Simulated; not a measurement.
# Al4O11CLa4, PBE: a self-consistent calculation at fixed positions

Program: an electronic-structure code (development build), plane waves with its own PAW datasets. The cell is a crystal's, with a point defect. It was generated, and needn't be a real material.

## Input

Lengths are in Å, energies in eV and positions fractional. Keys for the starting density, mixing and convergence are left out.

```yaml
crystal:
  lattice:
    - [3.76980922, 3.76980922, 0.0]
    - [-3.76980922, 3.76980922, 0.0]
    - [0.0, 0.0, 7.53961843]
  atoms:
    - { symbol: Al, position: [0.0, 0.0, 0.0] }
    - { symbol: Al, position: [0.0, 0.0, 0.5] }
    - { symbol: Al, position: [0.5, 0.5, 0.0] }
    - { symbol: Al, position: [0.5, 0.5, 0.5] }
    - { symbol: O, position: [0.25, 0.75, 0.0] }
    - { symbol: O, position: [0.25, 0.75, 0.5] }
    - { symbol: O, position: [0.75, 0.25, 0.0] }
    - { symbol: O, position: [0.75, 0.25, 0.5] }
    - { symbol: O, position: [0.25, 0.25, 0.0] }
    - { symbol: O, position: [0.25, 0.25, 0.5] }
    - { symbol: O, position: [0.75, 0.75, 0.0] }
    - { symbol: O, position: [0.75, 0.75, 0.5] }
    - { symbol: O, position: [0.0, 0.0, 0.25] }
    - { symbol: O, position: [0.0, 0.0, 0.75] }
    - { symbol: O, position: [0.5, 0.5, 0.25] }
    - { symbol: C, position: [0.5, 0.5, 0.75], spin: 2.0 }
    - { symbol: La, position: [0.5, 0.0, 0.25] }
    - { symbol: La, position: [0.5, 0.0, 0.75] }
    - { symbol: La, position: [0.0, 0.5, 0.25] }
    - { symbol: La, position: [0.0, 0.5, 0.75] }
kpoints:
  mp_grid: { grid: [4, 4, 3], shift: [0.5, 0.5, 0.5] }
magnetization:
  spin_polarized: true
scf:
  occupations: { method: gaussian, width: 0.077 }
hamiltonian:
  pseudopotentials: { kind: paw }
  xc: pbe
basis:
  ecutwfc: 420
```

## Result

- Free energy: -33671.8041 eV per cell, -1683.5902 eV per atom (its zero depends on the PAW datasets)
- Energy extrapolated to zero smearing: -33671.8041 eV per cell
- Valence electrons: 126
- k-points at the start of the run: 6
- Spin: collinear, with every site's spin moment under 0.01 μB

Electrons near each atom are the smooth valence density's integral over a sphere (radii in Å: Al 1.40, O 0.95, C 1.06, La 1.40). The spheres may overlap, only waves up to 11 Å⁻¹ are summed, and the values aren't ionic charges.

| Atom | Electrons |
|---|---|
| Al 1 | 4.19 |
| Al 2 | 4.19 |
| Al 3 | 4.29 |
| Al 4 | 4.29 |
| O 5 | 5.81 |
| O 6 | 5.81 |
| O 7 | 5.81 |
| O 8 | 5.81 |
| O 9 | 5.81 |
| O 10 | 5.81 |
| O 11 | 5.81 |
| O 12 | 5.81 |
| O 13 | 5.81 |
| O 14 | 5.82 |
| O 15 | 5.82 |
| C 16 | 3.84 |
| La 17 | 8.20 |
| La 18 | 8.24 |
| La 19 | 8.20 |
| La 20 | 8.24 |

Long-wave Fourier components of the smooth valence density, as its integral over the cell times exp(-iG·r), in electrons:

| h k l | d, Å | Re | Im |
|---|---|---|---|
| 0 0 1 | 7.540 | 0.00 | -2.01 |
| 0 1 0 | 5.331 | 2.02 | 0.00 |
| 1 0 0 | 5.331 | 2.02 | 0.00 |
| 0 1 1 | 4.353 | 0.00 | 2.07 |
| 0 1 -1 | 4.353 | 0.00 | -2.07 |
| 1 0 1 | 4.353 | 0.00 | 2.07 |
| 1 0 -1 | 4.353 | 0.00 | -2.07 |
| 1 -1 0 | 3.770 | -0.04 | 0.00 |
| 1 1 0 | 3.770 | -0.04 | 0.00 |
| 0 0 2 | 3.770 | 4.14 | 0.00 |
| 1 -1 1 | 3.372 | 0.00 | -2.07 |
| 1 -1 -1 | 3.372 | 0.00 | 2.07 |
| 1 1 1 | 3.372 | 0.00 | -2.07 |
| 1 1 -1 | 3.372 | 0.00 | 2.07 |

This state isn't known to be the ground state.
